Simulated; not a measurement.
# CaS, a composed functional: a self-consistent calculation at fixed positions

Program: an electronic-structure code (development build), plane waves with its own PAW datasets. The cell is a known structure type with other elements put in, at an estimated volume. It was generated, and needn't be a real material.

## Input

Lengths are in Å, energies in eV and positions fractional. Keys for the starting density, mixing and convergence are left out.

```yaml
crystal:
  lattice:
    - [0.0, 2.827039, 2.827039]
    - [2.827039, 0.0, 2.827039]
    - [2.827039, 2.827039, 0.0]
  atoms:
    - { symbol: Ca, position: [0.0, 0.0, 0.0] }
    - { symbol: S, position: [0.5, 0.5, 0.5] }
kpoints:
  mp_grid: { grid: [6, 6, 6], shift: [0.0, 0.0, 0.0] }
magnetization:
  spin_polarized: false
scf:
  occupations: { method: fermi_dirac }
  lower_state_search: "off"
hamiltonian:
  pseudopotentials: { kind: paw }
  xc: { exchange: r2scan, correlation: pbe }
basis:
  ecutwfc: 500
```

## Result

- Free energy: -2732.6911 eV per cell, -1366.3455 eV per atom (its zero depends on the PAW datasets)
- Energy extrapolated to zero smearing: -2732.6911 eV per cell
- Valence electrons: 16
- k-points at the start of the run: 16
- Spin: not polarised

Electrons near each atom are the smooth valence density's integral over a sphere (radii in Å: Ca 1.40, S 1.32). The spheres may overlap, only waves up to 11 Å⁻¹ are summed, and the values aren't ionic charges.

| Atom | Electrons |
|---|---|
| Ca 1 | 8.44 |
| S 2 | 5.47 |

Long-wave Fourier components of the smooth valence density, as its integral over the cell times exp(-iG·r), in electrons:

| h k l | d, Å | Re | Im |
|---|---|---|---|
| 0 0 1 | 3.264 | 2.87 | 0.00 |
| 0 1 0 | 3.264 | 2.87 | 0.00 |
| 1 0 0 | 3.264 | 2.87 | 0.00 |
| 1 1 1 | 3.264 | 2.87 | 0.00 |
| 0 1 1 | 2.827 | 7.77 | 0.00 |
| 1 0 1 | 2.827 | 7.77 | 0.00 |
| 1 1 0 | 2.827 | 7.77 | 0.00 |
| 0 1 -1 | 1.999 | 4.32 | 0.00 |
| 1 0 -1 | 1.999 | 4.32 | 0.00 |
| 1 1 2 | 1.999 | 4.32 | 0.00 |
| 1 2 1 | 1.999 | 4.32 | 0.00 |
| 1 -1 0 | 1.999 | 4.32 | 0.00 |
| 2 1 1 | 1.999 | 4.32 | 0.00 |
| 0 1 2 | 1.705 | 2.54 | 0.00 |

This state isn't known to be the ground state.
